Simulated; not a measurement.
# In2S2, a composed functional: a self-consistent calculation at fixed positions

Program: an electronic-structure code (development build), plane waves with its own PAW datasets. The cell is a known structure type with other elements put in, then strained and with its atoms displaced. It was generated, and needn't be a real material.

## Input

Lengths are in Å, energies in eV and positions fractional. Keys for the starting density, mixing and convergence are left out.

```yaml
crystal:
  lattice:
    - [1.987044, 3.385387, -0.008967]
    - [-1.911267, 3.341637, -0.01252]
    - [0.005802, -0.020257, 6.404595]
  atoms:
    - { symbol: In, position: [0.333069, 0.337976, 0.99926] }
    - { symbol: In, position: [0.666865, 0.680916, 0.498647] }
    - { symbol: S, position: [0.323994, 0.34934, 0.388469] }
    - { symbol: S, position: [0.660269, 0.665707, 0.875275] }
kpoints:
  mp_grid: { grid: [3, 4, 2], shift: [0, 0, 0] }
magnetization:
  spin_polarized: false
scf:
  occupations: { method: fermi_dirac, width: 0.0167 }
hamiltonian:
  pseudopotentials: { kind: paw }
  xc:
    exchange: pbe
    correlation: pbe
    exx: { coeff: 0.316, omega: 0.224 }
basis:
  ecutwfc: 420
```

## Result

The hybrid ran on the mesh above. Its free energy and density were then corrected to a 5×5×3 mesh, by adding the change that a PBE run showed between the two meshes.

- Free energy: -13009.2438 eV per cell, -3252.3110 eV per atom (its zero depends on the PAW datasets)
- Valence electrons: 38
- k-points at the start of the run: 14
- Spin: not polarised

Electrons near each atom are the smooth valence density's integral over a sphere (radii in Å: In 1.40, S 1.32). The spheres may overlap, only waves up to 11 Å⁻¹ are summed, and the values aren't ionic charges.

| Atom | Electrons |
|---|---|
| In 1 | 11.76 |
| In 2 | 11.83 |
| S 3 | 5.65 |
| S 4 | 5.65 |

Long-wave Fourier components of the smooth valence density, as its integral over the cell times exp(-iG·r), in electrons:

| h k l | d, Å | Re | Im |
|---|---|---|---|
| 0 0 1 | 6.404 | -0.27 | 0.27 |
| 1 0 0 | 3.406 | -11.4 | -0.15 |
| 1 1 0 | 3.363 | -11.5 | 0.52 |
| 0 1 0 | 3.340 | -11.2 | 0.60 |
| 0 0 2 | 3.202 | 16.4 | 6.01 |
| 1 0 -1 | 3.009 | 2.93 | -9.49 |
| 1 0 1 | 3.005 | -3.13 | -9.92 |
| 1 1 -1 | 2.985 | -2.22 | 9.38 |
| 1 1 1 | 2.970 | 3.85 | 9.27 |
| 0 1 -1 | 2.967 | 2.31 | -10.0 |
| 0 1 1 | 2.955 | -3.39 | -9.83 |
| 1 0 -2 | 2.335 | -5.99 | 1.32 |
| 1 0 2 | 2.331 | -5.97 | -1.75 |
| 1 1 -2 | 2.326 | -6.36 | 2.01 |

This state isn't known to be the ground state.
